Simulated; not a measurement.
# Sn2Li2Pd3, r2SCAN: a self-consistent calculation at fixed positions

Program: an electronic-structure code (development build), plane waves with its own PAW datasets. The cell is a crystal's, with a point defect. It was generated, and needn't be a real material.

## Input

Lengths are in Å, energies in eV and positions fractional. Keys for the starting density, mixing and convergence are left out.

```yaml
crystal:
  lattice:
    - [-2.987308, 0.013097, 2.966063]
    - [3.105071, -0.070966, 3.083825]
    - [-0.084063, 6.207173, -0.057869]
  atoms:
    - { symbol: Sn, position: [0.065491, 0.05875, 0.02882] }
    - { symbol: Sn, position: [0.525719, 0.611655, 0.48804] }
    - { symbol: Li, position: [0.932877, 0.028952, 0.529416] }
    - { symbol: Li, position: [0.411402, 0.504247, 0.999414] }
    - { symbol: Pd, position: [0.90792, 0.508202, 0.263859] }
    - { symbol: Pd, position: [0.482785, 0.069723, 0.682363] }
    - { symbol: Pd, position: [0.432039, 0.953579, 0.237905] }
kpoints:
  mp_grid: { grid: [4, 4, 3], shift: [0.0, 0.5, 0.5] }
magnetization:
  spin_polarized: false
scf:
  occupations: { method: fermi_dirac }
  lower_state_search: "off"
hamiltonian:
  pseudopotentials: { kind: paw }
  xc: r2scan
basis:
  ecutwfc: 500
```

## Result

- Free energy: -33441.6823 eV per cell, -4777.3832 eV per atom (its zero depends on the PAW datasets)
- Energy extrapolated to zero smearing: -33441.6278 eV per cell
- Valence electrons: 88
- k-points at the start of the run: 24
- Spin: not polarised

Electrons near each atom are the smooth valence density's integral over a sphere (radii in Å: Sn 1.40, Li 1.40, Pd 1.40). The spheres may overlap, only waves up to 11 Å⁻¹ are summed, and the values aren't ionic charges.

| Atom | Electrons |
|---|---|
| Sn 1 | 12.90 |
| Sn 2 | 13.17 |
| Li 3 | 3.48 |
| Li 4 | 3.10 |
| Pd 5 | 17.80 |
| Pd 6 | 17.62 |
| Pd 7 | 18.11 |

Long-wave Fourier components of the smooth valence density, as its integral over the cell times exp(-iG·r), in electrons:

| h k l | d, Å | Re | Im |
|---|---|---|---|
| 0 0 1 | 6.205 | -6.97 | -20.1 |
| 0 1 0 | 4.374 | 14.3 | 1.42 |
| 1 0 0 | 4.210 | -15.9 | -2.37 |
| 0 1 -1 | 3.631 | -0.70 | -17.2 |
| 0 1 1 | 3.522 | 18.0 | 4.40 |
| 1 0 1 | 3.493 | 19.5 | -18.8 |
| 1 0 -1 | 3.474 | 14.9 | 3.83 |
| 0 0 2 | 3.102 | -11.8 | -11.2 |
| 1 -1 0 | 3.044 | -13.0 | -8.72 |
| 1 1 0 | 3.023 | -15.6 | -20.6 |
| 1 -1 1 | 2.762 | 2.06 | 8.02 |
| 1 1 -1 | 2.737 | 21.9 | -7.58 |
| 1 -1 -1 | 2.704 | 7.37 | -10.6 |
| 1 1 1 | 2.698 | -12.4 | 6.38 |

This state isn't known to be the ground state.
